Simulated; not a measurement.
# S4GeHgCu2, r2SCAN with spin-orbit coupling: a self-consistent calculation at fixed positions

Program: an electronic-structure code (development build), plane waves with its own PAW datasets. The cell matches entry 1532032 of the Crystallography Open Database, at 1.031 times its volume per atom.

## Input

Lengths are in Å, energies in eV and positions fractional. Keys for the starting density, mixing and convergence are left out.

```yaml
crystal:
  lattice:
    - [0.0, 5.543133, 0.0]
    - [5.543133, 0.0, 0.0]
    - [2.771567, 2.771567, -5.324784]
  atoms:
    - { symbol: S, position: [0.4, 0.4, 0.7358] }
    - { symbol: S, position: [0.6, 0.1358, 0.2642] }
    - { symbol: S, position: [0.8642, 0.8642, 0.7358] }
    - { symbol: S, position: [0.1358, 0.6, 0.2642] }
    - { symbol: Ge, position: [0.5, 0.5, 0.0] }
    - { symbol: Hg, position: [0.0, 0.0, 0.0] }
    - { symbol: Cu, position: [0.75, 0.25, 0.5], spin: 1, spin_axis: [0.41918, 0.41918, -0.80534] }
    - { symbol: Cu, position: [0.25, 0.75, 0.5], spin: 1, spin_axis: [0.41918, 0.41918, -0.80534] }
kpoints:
  mp_grid: { grid: [4, 4, 4], shift: [0.0, 0.0, 0.0] }
magnetization:
  noncollinear: true
  spin_orbit: true
scf:
  occupations: { method: fermi_dirac, width: 0.0346 }
hamiltonian:
  pseudopotentials: { kind: paw_fr }
  xc: r2scan
basis:
  ecutwfc: 500
```

## Result

- Free energy: -34987.2125 eV per cell, -4373.4016 eV per atom (its zero depends on the PAW datasets)
- Energy extrapolated to zero smearing: -34987.2121 eV per cell
- Valence electrons: 96
- k-points at the start of the run: 36
- Spin: spinor wavefunctions, with every site's spin moment under 0.01 μB

Electrons near each atom are the smooth valence density's integral over a sphere (radii in Å: S 1.32, Ge 1.40, Hg 1.40, Cu 1.40). The spheres may overlap, only waves up to 11 Å⁻¹ are summed, and the values aren't ionic charges.

| Atom | Electrons |
|---|---|
| S 1 | 5.42 |
| S 2 | 5.42 |
| S 3 | 5.42 |
| S 4 | 5.42 |
| Ge 5 | 13.11 |
| Hg 6 | 18.66 |
| Cu 7 | 18.67 |
| Cu 8 | 18.67 |

Long-wave Fourier components of the smooth valence density, as its integral over the cell times exp(-iG·r), in electrons:

| h k l | d, Å | Re | Im |
|---|---|---|---|
| 0 0 1 | 5.325 | -7.25 | 0.00 |
| 0 1 1 | 4.917 | 3.38 | 0.00 |
| 1 0 1 | 4.917 | 3.38 | 0.00 |
| 0 1 0 | 4.917 | 3.38 | 0.00 |
| 1 0 0 | 4.917 | 3.38 | 0.00 |
| 1 -1 0 | 3.920 | -6.34 | 0.00 |
| 1 1 1 | 3.920 | -6.34 | 0.00 |
| 1 1 2 | 3.157 | 52.6 | -11.2 |
| 1 -1 1 | 3.157 | 52.6 | 11.2 |
| 1 -1 -1 | 3.157 | 52.6 | -11.2 |
| 1 1 0 | 3.157 | 52.6 | 11.2 |
| 0 1 2 | 2.989 | 3.91 | 0.00 |
| 1 0 2 | 2.989 | 3.91 | 0.00 |
| 0 1 -1 | 2.989 | 3.91 | 0.00 |

This state isn't known to be the ground state.
